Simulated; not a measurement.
# Se2CrAg, a composed functional: a self-consistent calculation at fixed positions

Program: an electronic-structure code (development build), plane waves with its own PAW datasets. The cell is strained, with displaced atoms. It was generated, and needn't be a real material.

## Input

Lengths are in Å, energies in eV and positions fractional. Keys for the starting density, mixing and convergence are left out.

```yaml
crystal:
  lattice:
    - [3.791593, -0.025, 0.010435]
    - [-1.917447, 3.300131, 3.7e-05]
    - [-1.883015, 1.120006, 7.367206]
  atoms:
    - { symbol: Se, position: [0.127244, 0.865137, 0.413172] }
    - { symbol: Cr, position: [0.780408, 0.387285, 0.185544], spin: 3.0 }
    - { symbol: Ag, position: [0.23216, 0.663562, 0.800014] }
    - { symbol: Se, position: [0.081647, 0.009908, 0.034999] }
kpoints:
  mp_grid: { grid: [3, 3, 1], shift: [0, 0, 0] }
magnetization:
  spin_polarized: true
scf:
  occupations: { method: cold, width: 0.013 }
hamiltonian:
  pseudopotentials: { kind: paw }
  xc: { preset: r2scan0, exx: 0.174 }
basis:
  ecutwfc: 500
```

## Result

The hybrid ran on the mesh above. Its free energy and density were then corrected to a 6×6×3 mesh, by adding the change that an r2SCAN run showed between the two meshes.

- Free energy: -21940.5100 eV per cell, -5485.1275 eV per atom (its zero depends on the PAW datasets)
- Valence electrons: 65
- k-points at the start of the run: 5
- Spin: collinear
- Total spin moment of the cell: about 3.0 μB

Electrons near each atom are the smooth valence density's integral over a sphere (radii in Å: Se 1.40, Cr 1.40, Ag 1.40). The spheres may overlap, only waves up to 11 Å⁻¹ are summed, and the values aren't ionic charges. The spin moments are the program's own, from other spheres that don't overlap.

| Atom | Electrons | Spin moment, μB |
|---|---|---|
| Se 1 | 14.94 | -0.38 |
| Cr 2 | 13.35 | 3.15 |
| Ag 3 | 17.93 | -0.02 |
| Se 4 | 15.40 | -0.15 |

Long-wave Fourier components of the smooth valence density, as its integral over the cell times exp(-iG·r), in electrons:

| h k l | d, Å | Re | Im |
|---|---|---|---|
| 0 0 1 | 7.371 | 12.2 | -6.09 |
| 0 0 2 | 3.685 | -2.04 | 6.50 |
| 1 -1 -1 | 3.265 | 22.0 | 10.5 |
| 0 1 0 | 3.250 | 4.55 | 12.9 |
| 1 0 0 | 3.234 | 21.3 | -17.4 |
| 1 -1 0 | 3.168 | -10.2 | -16.7 |
| 0 1 1 | 3.154 | -12.6 | -12.8 |
| 1 0 -1 | 3.127 | -11.6 | 7.62 |
| 1 -1 -2 | 2.832 | 21.7 | -3.04 |
| 0 1 -1 | 2.821 | 10.9 | -0.90 |
| 1 0 1 | 2.820 | 18.4 | -4.91 |
| 1 -1 1 | 2.651 | -12.2 | -1.80 |
| 0 1 2 | 2.642 | 4.67 | 1.59 |
| 1 0 -2 | 2.619 | -8.20 | -6.28 |

This state isn't known to be the ground state.
